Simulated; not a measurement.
# Be2Li2P2, PBE: a self-consistent calculation at fixed positions

Program: an electronic-structure code (development build), plane waves with its own PAW datasets. The cell is a crystal's, with a point defect. It was generated, and needn't be a real material.

## Input

Lengths are in Å, energies in eV and positions fractional. Keys for the starting density, mixing and convergence are left out.

```yaml
crystal:
  lattice:
    - [3.615127, 0.000486, 0.000758]
    - [0.000486, 3.622997, 0.00851]
    - [0.001265, 0.014192, 6.017654]
  atoms:
    - { symbol: Be, position: [0.019619, 0.99693, 0.001269] }
    - { symbol: Be, position: [0.491523, 0.498193, 0.002419] }
    - { symbol: Li, position: [0.499716, 0.001911, 0.654827] }
    - { symbol: P, position: [0.981367, 0.502101, 0.337576] }
    - { symbol: Li, position: [0.51143, 0.975366, 0.21692] }
    - { symbol: P, position: [0.00585, 0.498851, 0.77651] }
kpoints:
  mp_grid: { grid: [5, 5, 3], shift: [0.5, 0.0, 0.5] }
magnetization:
  spin_polarized: false
scf:
  occupations: { method: fermi_dirac }
  lower_state_search: "off"
hamiltonian:
  pseudopotentials: { kind: paw }
  xc: pbe
basis:
  ecutwfc: 420
```

## Result

- Free energy: -2106.3926 eV per cell, -351.0654 eV per atom (its zero depends on the PAW datasets)
- Energy extrapolated to zero smearing: -2106.3730 eV per cell
- Valence electrons: 20
- k-points at the start of the run: 38
- Spin: not polarised

Electrons near each atom are the smooth valence density's integral over a sphere (radii in Å: Be 1.31, Li 1.40, P 1.39). The spheres may overlap, only waves up to 11 Å⁻¹ are summed, and the values aren't ionic charges.

| Atom | Electrons |
|---|---|
| Be 1 | 1.92 |
| Be 2 | 1.93 |
| Li 3 | 2.71 |
| P 4 | 4.27 |
| Li 5 | 3.27 |
| P 6 | 4.65 |

Long-wave Fourier components of the smooth valence density, as the integral over the cell of the density times exp(-iG·r), in electrons:

| h k l | d, Å | Re | Im |
|---|---|---|---|
| 0 0 1 | 6.018 | 0.69 | 0.03 |
| 0 1 0 | 3.623 | -0.88 | 0.33 |
| 1 0 0 | 3.615 | 0.78 | 0.18 |
| 0 1 1 | 3.110 | 0.43 | -0.50 |
| 1 0 1 | 3.099 | 0.34 | 0.39 |
| 1 0 -1 | 3.098 | -0.47 | -0.84 |
| 0 1 -1 | 3.097 | -0.28 | 0.64 |
| 0 0 2 | 3.009 | -3.94 | -0.22 |
| 1 1 0 | 2.559 | -4.97 | -0.22 |
| 1 -1 0 | 2.559 | -4.92 | 0.25 |
| 1 1 1 | 2.358 | 0.90 | 0.09 |
| 1 -1 -1 | 2.357 | 0.89 | 0.06 |
| 1 1 -1 | 2.352 | 1.37 | -0.11 |
| 1 -1 1 | 2.352 | 1.39 | 0.18 |

This state isn't known to be the ground state.
